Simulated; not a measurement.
# Tl4S4, PBE: a self-consistent calculation at fixed positions

Program: an electronic-structure code (development build), plane waves with its own PAW datasets. The cell is a known structure type with other elements put in, then strained and with its atoms displaced. It was generated, and needn't be a real material.

## Input

Lengths are in Å, energies in eV and positions fractional. Keys for the starting density, mixing and convergence are left out.

```yaml
crystal:
  lattice:
    - [2.233421, 3.6459, 0.105921]
    - [-2.208909, 3.631748, 0.070449]
    - [0.115887, 0.332661, 14.370001]
  atoms:
    - { symbol: Tl, position: [0.969999, 0.023345, 0.998016] }
    - { symbol: Tl, position: [0.007904, 0.005842, 0.504255] }
    - { symbol: Tl, position: [0.330153, 0.313749, 0.246334] }
    - { symbol: Tl, position: [0.642426, 0.658022, 0.761981] }
    - { symbol: S, position: [0.966299, 0.023913, 0.188551] }
    - { symbol: S, position: [0.026709, 0.992352, 0.676607] }
    - { symbol: S, position: [0.27828, 0.378141, 0.441967] }
    - { symbol: S, position: [0.698958, 0.670026, 0.933072] }
kpoints:
  mp_grid: { grid: [5, 5, 2], shift: [0.0, 0.0, 0.5] }
magnetization:
  spin_polarized: false
scf:
  occupations: { method: methfessel_paxton, width: 0.2305 }
  lower_state_search: "off"
hamiltonian:
  pseudopotentials: { kind: paw }
  xc: pbe
basis:
  ecutwfc: 420
```

## Result

- Free energy: -49384.3911 eV per cell, -6173.0489 eV per atom (its zero depends on the PAW datasets)
- Energy extrapolated to zero smearing: -49384.3929 eV per cell
- Valence electrons: 76
- k-points at the start of the run: 25
- Spin: not polarised

Electrons near each atom are the smooth valence density's integral over a sphere (radii in Å: Tl 1.40, S 1.32). The spheres may overlap, only waves up to 11 Å⁻¹ are summed, and the values aren't ionic charges.

| Atom | Electrons |
|---|---|
| Tl 1 | 11.33 |
| Tl 2 | 11.36 |
| Tl 3 | 11.31 |
| Tl 4 | 11.30 |
| S 5 | 5.29 |
| S 6 | 5.26 |
| S 7 | 5.29 |
| S 8 | 5.36 |

Long-wave Fourier components of the smooth valence density, as its integral over the cell times exp(-iG·r), in electrons:

| h k l | d, Å | Re | Im |
|---|---|---|---|
| 0 0 1 | 14.356 | 0.72 | 0.59 |
| 0 0 2 | 7.178 | 0.58 | 0.39 |
| 0 0 3 | 4.785 | -3.13 | 2.61 |
| 1 0 0 | 3.801 | 12.8 | 0.40 |
| 0 1 0 | 3.780 | 11.7 | -1.96 |
| 1 0 1 | 3.709 | -16.5 | 7.94 |
| 0 1 1 | 3.666 | -17.2 | 3.45 |
| 0 1 -1 | 3.646 | 17.3 | 5.10 |
| 1 0 -1 | 3.640 | 13.7 | 10.2 |
| 1 1 0 | 3.636 | 11.4 | -1.56 |
| 0 0 4 | 3.589 | 31.3 | 11.4 |
| 1 1 1 | 3.565 | 15.8 | -1.72 |
| 1 1 -1 | 3.486 | -17.1 | -6.34 |
| 1 0 2 | 3.413 | 17.4 | -5.21 |

This state isn't known to be the ground state.
